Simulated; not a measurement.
# Ti4Ga4, PBE with spin-orbit coupling: a self-consistent calculation at fixed positions

Program: an electronic-structure code (development build), plane waves with its own PAW datasets. The cell is a known structure type with other elements put in, at an estimated volume. It was generated, and needn't be a real material.

## Input

Lengths are in Å, energies in eV and positions fractional. Keys for the starting density, mixing and convergence are left out.

```yaml
crystal:
  lattice:
    - [7.190235, 0.0, 0.0]
    - [0.0, 3.479233, 0.0]
    - [0.0, 0.0, 5.188188]
  atoms:
    - { symbol: Ti, position: [0.1791, 0.25, 0.3857] }
    - { symbol: Ti, position: [0.3209, 0.75, 0.8857] }
    - { symbol: Ti, position: [0.6791, 0.25, 0.1143] }
    - { symbol: Ti, position: [0.8209, 0.75, 0.6143] }
    - { symbol: Ga, position: [0.5371, 0.25, 0.6269] }
    - { symbol: Ga, position: [0.9629, 0.75, 0.1269] }
    - { symbol: Ga, position: [0.0371, 0.25, 0.8731] }
    - { symbol: Ga, position: [0.4629, 0.75, 0.3731] }
kpoints:
  mp_grid: { grid: [3, 5, 4], shift: [0.0, 0.5, 0.0] }
magnetization:
  noncollinear: true
  spin_orbit: true
scf:
  occupations: { method: fermi_dirac }
hamiltonian:
  pseudopotentials: { kind: paw_fr }
  xc: pbe
basis:
  ecutwfc: 420
```

## Result

- Free energy: -25133.6966 eV per cell, -3141.7121 eV per atom (its zero depends on the PAW datasets)
- Energy extrapolated to zero smearing: -25133.6043 eV per cell
- Valence electrons: 100
- k-points at the start of the run: 18
- Spin: spinor wavefunctions, with every site's spin moment under 0.01 μB

Electrons near each atom are the smooth valence density's integral over a sphere (radii in Å: Ti 1.40, Ga 1.40). The spheres may overlap, only waves up to 11 Å⁻¹ are summed, and the values aren't ionic charges.

| Atom | Electrons |
|---|---|
| Ti 1 | 10.77 |
| Ti 2 | 10.77 |
| Ti 3 | 10.77 |
| Ti 4 | 10.77 |
| Ga 5 | 12.69 |
| Ga 6 | 12.69 |
| Ga 7 | 12.69 |
| Ga 8 | 12.69 |

Long-wave Fourier components of the smooth valence density, as its integral over the cell times exp(-iG·r), in electrons:

| h k l | d, Å | Re | Im |
|---|---|---|---|
| 1 0 1 | 4.207 | 17.1 | 0.00 |
| 1 0 -1 | 4.207 | 17.1 | 0.00 |
| 2 0 0 | 3.595 | 14.8 | 0.00 |
| 2 0 1 | 2.955 | -3.04 | 0.00 |
| 2 0 -1 | 2.955 | 3.04 | 0.00 |
| 0 1 1 | 2.890 | 7.07 | 0.00 |
| 0 1 -1 | 2.890 | -7.07 | 0.00 |
| 1 1 1 | 2.681 | 12.3 | 0.00 |
| 1 1 -1 | 2.681 | 12.3 | 0.00 |
| 1 -1 1 | 2.681 | -12.3 | 0.00 |
| 1 -1 -1 | 2.681 | -12.3 | 0.00 |
| 0 0 2 | 2.594 | 2.61 | 0.00 |
| 2 1 0 | 2.500 | -33.7 | 0.00 |
| 2 -1 0 | 2.500 | 33.7 | 0.00 |

This state isn't known to be the ground state.
